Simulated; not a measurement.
# V2O6La2, PBE: a self-consistent calculation at fixed positions

Program: an electronic-structure code (development build), plane waves with its own PAW datasets. The cell is a known structure type with other elements put in, at an estimated volume. It was generated, and needn't be a real material.

## Input

Lengths are in Å, energies in eV and positions fractional. Keys for the starting density, mixing and convergence are left out.

```yaml
crystal:
  lattice:
    - [4.03045783, 0.0, 0.0]
    - [0.0, 4.03045783, 0.0]
    - [0.0, 0.0, 8.06091566]
  atoms:
    - { symbol: V, position: [0.0, 0.0, 0.0], spin: 2.0 }
    - { symbol: V, position: [0.0, 0.0, 0.5], spin: -2.0 }
    - { symbol: O, position: [0.5, 0.0, 0.0] }
    - { symbol: O, position: [0.5, 0.0, 0.5] }
    - { symbol: O, position: [0.0, 0.5, 0.0] }
    - { symbol: O, position: [0.0, 0.5, 0.5] }
    - { symbol: O, position: [0.0, 0.0, 0.25] }
    - { symbol: O, position: [0.0, 0.0, 0.75] }
    - { symbol: La, position: [0.5, 0.5, 0.25] }
    - { symbol: La, position: [0.5, 0.5, 0.75] }
kpoints:
  mp_grid: { grid: [5, 5, 3], shift: [0.0, 0.0, 0.0] }
magnetization:
  spin_polarized: true
scf:
  occupations: { method: gaussian, width: 0.0227 }
hamiltonian:
  pseudopotentials: { kind: paw }
  xc: pbe
basis:
  ecutwfc: 420
```

## Result

- Free energy: -21742.9424 eV per cell, -2174.2942 eV per atom (its zero depends on the PAW datasets)
- Energy extrapolated to zero smearing: -21742.9403 eV per cell
- Valence electrons: 84
- k-points at the start of the run: 12
- Spin: collinear
- Total spin moment of the cell: about 0.0 μB

Electrons near each atom are the smooth valence density's integral over a sphere (radii in Å: V 1.40, O 0.95, La 1.40). The spheres may overlap, only waves up to 11 Å⁻¹ are summed, and the values aren't ionic charges. The spin moments are the program's own, from other spheres that don't overlap.

| Atom | Electrons | Spin moment, μB |
|---|---|---|
| V 1 | 12.83 | 1.31 |
| V 2 | 12.83 | -1.31 |
| O 3 | 5.67 | -0.01 |
| O 4 | 5.67 | 0.00 |
| O 5 | 5.67 | -0.01 |
| O 6 | 5.67 | 0.00 |
| O 7 | 5.67 | 0.00 |
| O 8 | 5.67 | 0.00 |
| La 9 | 8.04 | 0.00 |
| La 10 | 8.04 | 0.00 |

Long-wave Fourier components of the smooth valence density, as the integral over the cell of the density times exp(-iG·r), in electrons:

| h k l | d, Å | Re | Im |
|---|---|---|---|
| 0 0 2 | 4.030 | 18.2 | 0.00 |
| 0 1 0 | 4.030 | 18.2 | 0.00 |
| 1 0 0 | 4.030 | 18.2 | 0.00 |
| 0 1 2 | 2.850 | 14.5 | 0.00 |
| 0 1 -2 | 2.850 | 14.5 | 0.00 |
| 1 0 2 | 2.850 | 14.5 | 0.00 |
| 1 0 -2 | 2.850 | 14.5 | 0.00 |
| 1 1 0 | 2.850 | 14.5 | 0.00 |
| 1 -1 0 | 2.850 | 14.5 | 0.00 |
| 1 1 2 | 2.327 | -13.1 | 0.00 |
| 1 1 -2 | 2.327 | -13.1 | 0.00 |
| 1 -1 2 | 2.327 | -13.1 | 0.00 |
| 1 -1 -2 | 2.327 | -13.1 | 0.00 |
| 0 0 4 | 2.015 | 32.7 | 0.00 |

This state isn't known to be the ground state.
